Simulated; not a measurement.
# K2Sn2P2, PBE: a self-consistent calculation at fixed positions

Program: an electronic-structure code (development build), plane waves with its own PAW datasets. The cell is a known structure type with other elements put in, then strained and with its atoms displaced. It was generated, and needn't be a real material.

## Input

Lengths are in Å, energies in eV and positions fractional. Keys for the starting density, mixing and convergence are left out.

```yaml
crystal:
  lattice:
    - [4.106777, -0.018412, -0.047844]
    - [-2.069334, 3.489047, 0.032795]
    - [-0.149479, 0.032013, 12.986771]
  atoms:
    - { symbol: K, position: [0.272695, 0.654311, 0.974939] }
    - { symbol: K, position: [0.687017, 0.319817, 0.47189] }
    - { symbol: Sn, position: [0.962182, 0.049448, 0.290379] }
    - { symbol: Sn, position: [0.966537, 0.962189, 0.819413] }
    - { symbol: P, position: [0.35781, 0.63991, 0.679536] }
    - { symbol: P, position: [0.65418, 0.308222, 0.162945] }
kpoints:
  mp_grid: { grid: [5, 5, 2], shift: [0.5, 0.5, 0.0] }
magnetization:
  spin_polarized: false
scf:
  occupations: { method: fermi_dirac }
  lower_state_search: "off"
hamiltonian:
  pseudopotentials: { kind: paw }
  xc: pbe
basis:
  ecutwfc: 420
```

## Result

- Free energy: -16634.8884 eV per cell, -2772.4814 eV per atom (its zero depends on the PAW datasets)
- Energy extrapolated to zero smearing: -16634.8616 eV per cell
- Valence electrons: 56
- k-points at the start of the run: 26
- Spin: not polarised

Electrons near each atom are the smooth valence density's integral over a sphere (radii in Å: K 1.40, Sn 1.40, P 1.39). The spheres may overlap, only waves up to 11 Å⁻¹ are summed, and the values aren't ionic charges.

| Atom | Electrons |
|---|---|
| K 1 | 7.92 |
| K 2 | 7.86 |
| Sn 3 | 12.15 |
| Sn 4 | 12.13 |
| P 5 | 4.09 |
| P 6 | 4.21 |

Long-wave Fourier components of the smooth valence density, as its integral over the cell times exp(-iG·r), in electrons:

| h k l | d, Å | Re | Im |
|---|---|---|---|
| 0 0 1 | 12.984 | 2.80 | -0.74 |
| 0 0 2 | 6.492 | -8.68 | 13.3 |
| 0 0 3 | 4.328 | -2.71 | 3.53 |
| 1 -1 0 | 3.550 | 7.26 | 4.51 |
| 1 0 0 | 3.522 | 12.1 | 3.81 |
| 0 1 0 | 3.480 | 9.68 | -1.49 |
| 1 -1 -1 | 3.444 | 1.23 | 3.20 |
| 1 0 -1 | 3.415 | -2.57 | -8.17 |
| 1 -1 1 | 3.405 | 0.82 | 6.03 |
| 1 0 1 | 3.385 | 8.08 | -8.98 |
| 0 1 1 | 3.365 | -8.52 | 8.23 |
| 0 1 -1 | 3.357 | 10.4 | 10.3 |
| 0 0 4 | 3.246 | 9.67 | -5.48 |
| 1 -1 -2 | 3.145 | -16.2 | -13.4 |

This state isn't known to be the ground state.
